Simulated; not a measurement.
# Cr2Si2, PBE: a self-consistent calculation at fixed positions

Program: an electronic-structure code (development build), plane waves with its own PAW datasets. The cell is a known structure type with other elements put in, at an estimated volume. It was generated, and needn't be a real material.

## Input

Lengths are in Å, energies in eV and positions fractional. Keys for the starting density, mixing and convergence are left out.

```yaml
crystal:
  lattice:
    - [3.61401414, 0.0, 0.0]
    - [1.80700707, -4.76091572, 0.0]
    - [0.0, 0.0, -3.59865186]
  symmetry: { detect: false, time_reversal: true }
  atoms:
    - { symbol: Cr, position: [0.6456, 0.7088, 0.75], spin: 3.0 }
    - { symbol: Cr, position: [0.3544, 0.2912, 0.25], spin: 3.0 }
    - { symbol: Si, position: [0.9224, 0.1552, 0.75] }
    - { symbol: Si, position: [0.0776, 0.8448, 0.25] }
kpoints:
  mp_grid: { grid: [5, 4, 5], shift: [0.0, 0.5, 0.0] }
magnetization:
  spin_polarized: true
scf:
  occupations: { method: fermi_dirac }
  lower_state_search: standard
hamiltonian:
  pseudopotentials: { kind: paw }
  xc: pbe
basis:
  ecutwfc: 420
```

## Result

- Free energy: -8026.5800 eV per cell, -2006.6450 eV per atom (its zero depends on the PAW datasets)
- Energy extrapolated to zero smearing: -8026.5361 eV per cell
- Valence electrons: 36
- k-points at the start of the run: 50
- Spin: collinear
- Total spin moment of the cell: about 0.0 μB

Electrons near each atom are the smooth valence density's integral over a sphere (radii in Å: Cr 1.40, Si 1.40). The spheres may overlap, only waves up to 11 Å⁻¹ are summed, and the values aren't ionic charges. The spin moments are the program's own, from other spheres that don't overlap.

| Atom | Electrons | Spin moment, μB |
|---|---|---|
| Cr 1 | 13.17 | 2.71 |
| Cr 2 | 13.17 | -2.71 |
| Si 3 | 3.68 | 0.02 |
| Si 4 | 3.68 | -0.02 |

Long-wave Fourier components of the smooth valence density, as the integral over the cell of the density times exp(-iG·r), in electrons:

| h k l | d, Å | Re | Im |
|---|---|---|---|
| 0 1 0 | 4.761 | -3.30 | 0.00 |
| 1 0 0 | 3.379 | -9.74 | 0.00 |
| 1 1 0 | 3.379 | -9.74 | 0.00 |
| 0 1 1 | 2.871 | -16.0 | 0.00 |
| 0 1 -1 | 2.871 | 16.0 | 0.00 |
| 1 0 1 | 2.463 | -13.2 | 0.00 |
| 1 0 -1 | 2.463 | 13.2 | 0.00 |
| 1 1 1 | 2.463 | 13.2 | 0.00 |
| 1 1 -1 | 2.463 | -13.2 | 0.00 |
| 1 2 0 | 2.385 | 14.6 | 0.00 |
| 1 -1 0 | 2.385 | 14.6 | 0.00 |
| 0 2 0 | 2.381 | -13.9 | 0.00 |
| 1 2 1 | 1.988 | 5.11 | 0.00 |
| 1 2 -1 | 1.988 | -5.11 | 0.00 |

This state isn't known to be the ground state.
